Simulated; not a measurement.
# F4S2Yb3, PBE: a self-consistent calculation at fixed positions

Program: an electronic-structure code (development build), plane waves with its own PAW datasets. The cell is a slab in vacuum. It was generated, and needn't be a real material.

## Input

Lengths are in Å, energies in eV and positions fractional. Keys for the starting density, mixing and convergence are left out.

```yaml
crystal:
  lattice:
    - [4.001733, 0.0, 0.0]
    - [0.757552, -10.877011, 0.0]
    - [0.0, 0.0, 19.55273768]
  atoms:
    - { symbol: F, position: [0.401812, 0.034601, 0.55911507] }
    - { symbol: F, position: [0.906805, 0.110394, 0.47492651] }
    - { symbol: F, position: [0.653762, 0.794384, 0.46974251] }
    - { symbol: F, position: [0.154901, 0.696097, 0.56527827] }
    - { symbol: S, position: [0.156602, 0.617634, 0.43472173] }
    - { symbol: S, position: [0.913833, 0.367336, 0.44321824] }
    - { symbol: Yb, position: [0.96286, 0.933619, 0.52920942] }
    - { symbol: Yb, position: [0.34671, 0.256849, 0.52672583] }
    - { symbol: Yb, position: [0.646267, 0.615193, 0.52453889] }
kpoints:
  mp_grid: { grid: [5, 2, 1], shift: [0.0, 0.0, 0.0] }
magnetization:
  spin_polarized: false
scf:
  occupations: { method: fermi_dirac }
  lower_state_search: "off"
hamiltonian:
  pseudopotentials: { kind: paw }
  xc: pbe
efield:
  axis: 3
  dipole_correction: true
  amplitude: 0.256
basis:
  ecutwfc: 420
```

## Result

- Free energy: -46431.6970 eV per cell, -5159.0774 eV per atom (its zero depends on the PAW datasets)
- Energy extrapolated to zero smearing: -46431.4747 eV per cell
- Valence electrons: 112
- k-points at the start of the run: 6
- Spin: not polarised

Electrons near each atom are the smooth valence density's integral over a sphere (radii in Å: F 0.96, S 1.32, Yb 1.40). The spheres may overlap, only waves up to 11 Å⁻¹ are summed, and the values aren't ionic charges.

| Atom | Electrons |
|---|---|
| F 1 | 6.71 |
| F 2 | 6.68 |
| F 3 | 6.68 |
| F 4 | 6.70 |
| S 5 | 5.13 |
| S 6 | 5.09 |
| Yb 7 | 22.02 |
| Yb 8 | 21.94 |
| Yb 9 | 22.07 |

Long-wave Fourier components of the smooth valence density, as its integral over the cell times exp(-iG·r), in electrons:

| h k l | d, Å | Re | Im |
|---|---|---|---|
| 0 0 1 | 19.553 | -108 | 10.1 |
| 0 1 0 | 10.877 | 6.29 | 8.47 |
| 0 0 2 | 9.776 | 95.3 | -19.5 |
| 0 1 1 | 9.505 | -8.08 | -3.48 |
| 0 1 -1 | 9.505 | -4.83 | -12.2 |
| 0 1 2 | 7.271 | 9.72 | -1.56 |
| 0 1 -2 | 7.271 | 3.83 | 13.8 |
| 0 0 3 | 6.518 | -77.7 | 27.5 |
| 0 1 3 | 5.591 | -10.5 | 5.58 |
| 0 1 -3 | 5.591 | -3.12 | -12.9 |
| 0 2 0 | 5.439 | -7.83 | -13.5 |
| 0 2 1 | 5.240 | 9.74 | 13.2 |
| 0 2 -1 | 5.240 | 5.50 | 12.4 |
| 0 0 4 | 4.888 | 57.8 | -33.5 |

This state isn't known to be the ground state.
